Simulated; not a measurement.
# BaF6Cr, PBE +U: a self-consistent calculation at fixed positions

Program: an electronic-structure code (development build), plane waves with its own PAW datasets. The cell is strained, with displaced atoms. It was generated, and needn't be a real material.

## Input

Lengths are in Å, energies in eV and positions fractional. Keys for the starting density, mixing and convergence are left out.

```yaml
crystal:
  lattice:
    - [3.81386, 2.0589, 2.287945]
    - [-3.730953, 1.90141, 2.300297]
    - [-0.094937, -4.125272, 2.440805]
  atoms:
    - { symbol: Ba, position: [0.508771, 0.49801, 0.491319] }
    - { symbol: F, position: [0.251702, 0.883339, 0.250687] }
    - { symbol: F, position: [0.258465, 0.248632, 0.894881] }
    - { symbol: F, position: [0.897921, 0.262332, 0.241283] }
    - { symbol: F, position: [0.731086, 0.115471, 0.747437] }
    - { symbol: F, position: [0.09862, 0.747591, 0.729652] }
    - { symbol: F, position: [0.72146, 0.766326, 0.099507] }
    - { symbol: Cr, position: [0.980613, 0.008568, 0.979863] }
kpoints:
  mp_grid: { grid: [4, 4, 4], shift: [0.5, 0.0, 0.5] }
magnetization:
  spin_polarized: true
scf:
  occupations: { method: gaussian, width: 0.0414 }
hamiltonian:
  pseudopotentials: { kind: paw }
  xc: pbe
  hubbard: { projectors: atomic, sites: [{ species: Cr, l: d, u_eff: 6.53 }] }
basis:
  ecutwfc: 420
```

## Result

- Free energy: -14178.1510 eV per cell, -1772.2689 eV per atom (its zero depends on the PAW datasets)
- Energy extrapolated to zero smearing: -14178.1510 eV per cell
- Valence electrons: 66
- k-points at the start of the run: 32
- Spin: collinear
- Total spin moment of the cell: about 2.0 μB

Electrons near each atom are the smooth valence density's integral over a sphere (radii in Å: Ba 1.40, F 0.96, Cr 1.40). The spheres may overlap, only waves up to 11 Å⁻¹ are summed, and the values aren't ionic charges. The spin moments are the program's own, from other spheres that don't overlap.

| Atom | Electrons | Spin moment, μB |
|---|---|---|
| Ba 1 | 7.32 | 0.00 |
| F 2 | 6.70 | -0.04 |
| F 3 | 6.79 | -0.03 |
| F 4 | 6.74 | -0.01 |
| F 5 | 6.78 | -0.02 |
| F 6 | 6.71 | -0.01 |
| F 7 | 6.79 | -0.03 |
| Cr 8 | 15.94 | 1.61 |

Eigenvalues of the Hubbard occupation matrices (spin up; spin down):

- Cr 8 3d: 0.46 0.52 0.56 0.98 0.98; 0.20 0.23 0.30 0.45 0.50

Long-wave Fourier components of the smooth valence density, as its integral over the cell times exp(-iG·r), in electrons:

| h k l | d, Å | Re | Im |
|---|---|---|---|
| 1 0 0 | 4.723 | 13.2 | 1.61 |
| 0 0 1 | 4.716 | 14.7 | 1.16 |
| 0 1 0 | 4.634 | 14.8 | -0.58 |
| 1 -1 0 | 3.770 | 10.5 | 1.97 |
| 1 0 -1 | 3.644 | 11.1 | 0.23 |
| 0 1 -1 | 3.515 | 11.5 | -2.93 |
| 0 1 1 | 3.129 | 16.3 | 0.09 |
| 1 0 1 | 3.097 | 13.3 | 2.71 |
| 1 -1 -1 | 2.995 | 12.5 | 2.30 |
| 1 1 0 | 2.982 | 14.3 | 0.54 |
| 1 -1 1 | 2.896 | 15.9 | 4.70 |
| 1 1 -1 | 2.749 | 14.3 | -0.73 |
| 2 0 0 | 2.361 | -5.97 | -0.42 |
| 0 0 2 | 2.358 | -6.56 | 0.41 |

This state isn't known to be the ground state.
